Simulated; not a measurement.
# As7Cd4, r2SCAN: a self-consistent calculation at fixed positions

Program: an electronic-structure code (development build), plane waves with its own PAW datasets. The cell is a crystal's, with a point defect. It was generated, and needn't be a real material.

## Input

Lengths are in Å, energies in eV and positions fractional. Keys for the starting density, mixing and convergence are left out.

```yaml
crystal:
  lattice:
    - [10.562366, 0.015882, -0.076428]
    - [0.008676, 5.727391, 0.037892]
    - [-0.03992, 0.036232, 5.524155]
  atoms:
    - { symbol: As, position: [0.999155, 0.27262, 0.921963] }
    - { symbol: As, position: [0.504392, 0.768914, 0.409832] }
    - { symbol: As, position: [0.497995, 0.223961, 0.930641] }
    - { symbol: As, position: [0.131792, 0.445033, 0.574228] }
    - { symbol: As, position: [0.885081, 0.570019, 0.098171] }
    - { symbol: As, position: [0.388541, 0.956602, 0.088869] }
    - { symbol: As, position: [0.617405, 0.039359, 0.594286] }
    - { symbol: Cd, position: [0.156416, 0.093112, 0.250036] }
    - { symbol: Cd, position: [0.847853, 0.886989, 0.746538] }
    - { symbol: Cd, position: [0.349258, 0.575, 0.784765] }
    - { symbol: Cd, position: [0.647534, 0.424601, 0.260099] }
kpoints:
  mp_grid: { grid: [2, 3, 3], shift: [0.5, 0.5, 0.0] }
magnetization:
  spin_polarized: false
scf:
  occupations: { method: fermi_dirac, width: 0.033 }
  lower_state_search: "off"
hamiltonian:
  pseudopotentials: { kind: paw }
  xc: r2scan
basis:
  ecutwfc: 500
```

## Result

- Free energy: -67123.0480 eV per cell, -6102.0953 eV per atom (its zero depends on the PAW datasets)
- Energy extrapolated to zero smearing: -67123.0385 eV per cell
- Valence electrons: 185
- k-points at the start of the run: 9
- Spin: not polarised

Electrons near each atom are the smooth valence density's integral over a sphere (radii in Å: As 1.40, Cd 1.40). The spheres may overlap, only waves up to 11 Å⁻¹ are summed, and the values aren't ionic charges.

| Atom | Electrons |
|---|---|
| As 1 | 14.07 |
| As 2 | 14.32 |
| As 3 | 14.41 |
| As 4 | 13.88 |
| As 5 | 14.01 |
| As 6 | 14.43 |
| As 7 | 14.23 |
| Cd 8 | 18.65 |
| Cd 9 | 18.62 |
| Cd 10 | 18.70 |
| Cd 11 | 18.70 |

Long-wave Fourier components of the smooth valence density, as its integral over the cell times exp(-iG·r), in electrons:

| h k l | d, Å | Re | Im |
|---|---|---|---|
| 1 0 0 | 10.562 | -16.5 | -0.92 |
| 0 1 0 | 5.727 | -0.50 | -9.84 |
| 0 0 1 | 5.523 | 13.9 | 3.03 |
| 2 0 0 | 5.281 | 20.0 | -0.31 |
| 1 1 0 | 5.041 | -14.8 | -10.0 |
| 1 -1 0 | 5.028 | -0.23 | 11.1 |
| 1 0 -1 | 4.924 | 9.04 | -9.78 |
| 1 0 1 | 4.866 | 7.65 | 3.24 |
| 0 1 1 | 4.002 | -10.3 | -16.1 |
| 0 1 -1 | 3.950 | 6.57 | -15.9 |
| 2 1 0 | 3.888 | -41.1 | -10.9 |
| 2 -1 0 | 3.876 | 48.0 | 9.97 |
| 2 0 -1 | 3.845 | 47.2 | 40.9 |
| 2 0 1 | 3.790 | -21.1 | 45.8 |

This state isn't known to be the ground state.
